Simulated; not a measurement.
# Ag4Hg2S3, PBE: a self-consistent calculation at fixed positions

Program: an electronic-structure code (development build), plane waves with its own PAW datasets. The cell is a crystal's, with a point defect. It was generated, and needn't be a real material.

## Input

Lengths are in Å, energies in eV and positions fractional. Keys for the starting density, mixing and convergence are left out.

```yaml
crystal:
  lattice:
    - [4.208215, -0.042683, 0.020726]
    - [-0.084585, 8.034438, 0.131459]
    - [-1.986024, 0.123759, 6.40379]
  atoms:
    - { symbol: Ag, position: [0.637529, 0.164108, 0.391782] }
    - { symbol: Ag, position: [0.353499, 0.651932, 0.118895] }
    - { symbol: Ag, position: [0.358968, 0.836272, 0.606394] }
    - { symbol: Ag, position: [0.651748, 0.371424, 0.902083] }
    - { symbol: Hg, position: [0.007783, 0.006243, 0.998556] }
    - { symbol: Hg, position: [0.010933, 0.496933, 0.529172] }
    - { symbol: S, position: [0.214096, 0.355662, 0.246969] }
    - { symbol: S, position: [0.812533, 0.629247, 0.762754] }
    - { symbol: S, position: [0.193368, 0.139549, 0.708569] }
kpoints:
  mp_grid: { grid: [5, 3, 3], shift: [0.5, 0.5, 0.0] }
magnetization:
  spin_polarized: false
scf:
  occupations: { method: fermi_dirac }
  lower_state_search: "off"
hamiltonian:
  pseudopotentials: { kind: paw }
  xc: pbe
basis:
  ecutwfc: 420
```

## Result

- Free energy: -60693.6471 eV per cell, -6743.7386 eV per atom (its zero depends on the PAW datasets)
- Energy extrapolated to zero smearing: -60693.6309 eV per cell
- Valence electrons: 134
- k-points at the start of the run: 23
- Spin: not polarised

Electrons near each atom are the smooth valence density's integral over a sphere (radii in Å: Ag 1.40, Hg 1.40, S 1.32). The spheres may overlap, only waves up to 11 Å⁻¹ are summed, and the values aren't ionic charges.

| Atom | Electrons |
|---|---|
| Ag 1 | 17.97 |
| Ag 2 | 17.84 |
| Ag 3 | 17.88 |
| Ag 4 | 17.95 |
| Hg 5 | 18.50 |
| Hg 6 | 18.62 |
| S 7 | 5.27 |
| S 8 | 5.41 |
| S 9 | 5.22 |

Long-wave Fourier components of the smooth valence density, as its integral over the cell times exp(-iG·r), in electrons:

| h k l | d, Å | Re | Im |
|---|---|---|---|
| 0 1 0 | 8.030 | -7.75 | -3.93 |
| 0 0 1 | 6.411 | -0.64 | 6.30 |
| 0 1 1 | 5.092 | -2.03 | 0.30 |
| 0 1 -1 | 4.932 | 7.76 | 1.41 |
| 1 0 0 | 4.025 | -2.92 | -5.51 |
| 0 2 0 | 4.015 | 8.77 | -3.55 |
| 1 0 -1 | 3.969 | 5.75 | -3.21 |
| 1 -1 0 | 3.613 | -28.0 | -1.26 |
| 1 -1 -1 | 3.602 | 23.0 | -3.74 |
| 1 1 0 | 3.584 | 29.5 | -5.65 |
| 1 1 -1 | 3.516 | 19.7 | 2.35 |
| 0 2 1 | 3.454 | -16.0 | 6.19 |
| 0 2 -1 | 3.354 | 29.1 | -4.73 |
| 0 0 2 | 3.205 | 28.3 | -6.31 |

This state isn't known to be the ground state.
